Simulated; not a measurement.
# B2Ag, PBE with spin-orbit coupling: a self-consistent calculation at fixed positions

Program: an electronic-structure code (development build), plane waves with its own PAW datasets. The cell is strained, with displaced atoms. It was generated, and needn't be a real material.

## Input

Lengths are in Å, energies in eV and positions fractional. Keys for the starting density, mixing and convergence are left out.

```yaml
crystal:
  lattice:
    - [3.047839, -0.016, 0.002332]
    - [-1.537776, 2.692893, -0.05063]
    - [0.002518, -0.061685, 3.32272]
  atoms:
    - { symbol: B, position: [0.353336, 0.693143, 0.507743] }
    - { symbol: B, position: [0.676434, 0.369906, 0.528185] }
    - { symbol: Ag, position: [0.013437, 0.003398, 0.044253] }
kpoints:
  mp_grid: { grid: [7, 7, 5], shift: [0.5, 0.5, 0.5] }
magnetization:
  noncollinear: true
  spin_orbit: true
scf:
  occupations: { method: fermi_dirac, width: 0.0139 }
hamiltonian:
  pseudopotentials: { kind: paw_fr }
  xc: pbe
basis:
  ecutwfc: 420
```

## Result

- Free energy: -7902.2619 eV per cell, -2634.0873 eV per atom (its zero depends on the PAW datasets)
- Energy extrapolated to zero smearing: -7902.2611 eV per cell
- Valence electrons: 25
- k-points at the start of the run: 123
- Spin: spinor wavefunctions, with every site's spin moment under 0.01 μB

Electrons near each atom are the smooth valence density's integral over a sphere (radii in Å: B 1.15, Ag 1.40). The spheres may overlap, only waves up to 11 Å⁻¹ are summed, and the values aren't ionic charges.

| Atom | Electrons |
|---|---|
| B 1 | 3.29 |
| B 2 | 3.28 |
| Ag 3 | 18.48 |

Long-wave Fourier components of the smooth valence density, as its integral over the cell times exp(-iG·r), in electrons:

| h k l | d, Å | Re | Im |
|---|---|---|---|
| 0 0 1 | 3.321 | 9.64 | -3.32 |
| 0 1 0 | 2.683 | 10.3 | 0.00 |
| 1 -1 0 | 2.662 | 10.4 | -0.83 |
| 1 0 0 | 2.639 | 10.1 | -0.85 |
| 0 1 -1 | 2.126 | 9.40 | 2.26 |
| 1 -1 1 | 2.097 | 8.98 | -2.99 |
| 1 0 -1 | 2.083 | 9.38 | 1.72 |
| 1 -1 -1 | 2.058 | 8.91 | 1.95 |
| 0 1 1 | 2.050 | 8.92 | -2.76 |
| 1 0 1 | 2.049 | 8.63 | -3.18 |
| 0 0 2 | 1.661 | 5.87 | -3.41 |
| 1 -2 0 | 1.550 | 5.39 | -0.23 |
| 1 1 0 | 1.536 | 5.33 | -0.58 |
| 2 -1 0 | 1.524 | 5.13 | -0.77 |

This state isn't known to be the ground state.
